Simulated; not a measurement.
# Nd2Cl2P2, PBE: a self-consistent calculation at fixed positions

Program: an electronic-structure code (development build), plane waves with its own PAW datasets. The cell is a known structure type with other elements put in, then strained and with its atoms displaced. It was generated, and needn't be a real material.

## Input

Lengths are in Å, energies in eV and positions fractional. Keys for the starting density, mixing and convergence are left out.

```yaml
crystal:
  lattice:
    - [2.276553, 3.983981, 0.006146]
    - [-2.24158, 3.96379, 0.009548]
    - [-0.006191, 0.016487, 8.212468]
  atoms:
    - { symbol: Nd, position: [0.969513, 0.024153, 0.507977] }
    - { symbol: Nd, position: [0.008706, 0.002891, 5.8e-05] }
    - { symbol: Cl, position: [0.674362, 0.633218, 0.741261] }
    - { symbol: Cl, position: [0.352413, 0.330182, 0.250175] }
    - { symbol: P, position: [0.314246, 0.332832, 0.745303] }
    - { symbol: P, position: [0.681536, 0.672168, 0.257628] }
kpoints:
  mp_grid: { grid: [5, 5, 3], shift: [0.5, 0.5, 0.5] }
magnetization:
  spin_polarized: false
scf:
  occupations: { method: fermi_dirac }
  lower_state_search: "off"
hamiltonian:
  pseudopotentials: { kind: paw }
  xc: pbe
basis:
  ecutwfc: 420
```

## Result

- Free energy: -18332.7462 eV per cell, -3055.4577 eV per atom (its zero depends on the PAW datasets)
- Energy extrapolated to zero smearing: -18332.0876 eV per cell
- Valence electrons: 52
- k-points at the start of the run: 38
- Spin: not polarised

Electrons near each atom are the smooth valence density's integral over a sphere (radii in Å: Nd 1.40, Cl 1.28, P 1.39). The spheres may overlap, only waves up to 11 Å⁻¹ are summed, and the values aren't ionic charges.

| Atom | Electrons |
|---|---|
| Nd 1 | 11.41 |
| Nd 2 | 11.40 |
| Cl 3 | 6.22 |
| Cl 4 | 6.20 |
| P 5 | 4.31 |
| P 6 | 4.28 |

Long-wave Fourier components of the smooth valence density, as its integral over the cell times exp(-iG·r), in electrons:

| h k l | d, Å | Re | Im |
|---|---|---|---|
| 0 0 1 | 8.212 | -0.70 | 0.61 |
| 0 0 2 | 4.106 | 2.20 | -1.33 |
| 1 1 0 | 3.974 | 10.3 | -0.38 |
| 1 0 0 | 3.943 | 9.89 | 1.55 |
| 0 1 0 | 3.913 | 9.03 | -2.04 |
| 1 1 1 | 3.583 | 4.08 | 0.00 |
| 1 1 -1 | 3.571 | -3.70 | -1.29 |
| 1 0 1 | 3.555 | -2.36 | -1.15 |
| 1 0 -1 | 3.554 | 3.02 | -3.24 |
| 0 1 1 | 3.537 | -2.13 | 0.41 |
| 0 1 -1 | 3.528 | 2.82 | 1.28 |
| 1 1 2 | 2.861 | 16.4 | -0.71 |
| 1 1 -2 | 2.850 | 16.6 | 0.38 |
| 1 0 2 | 2.845 | 16.9 | 0.14 |

This state isn't known to be the ground state.
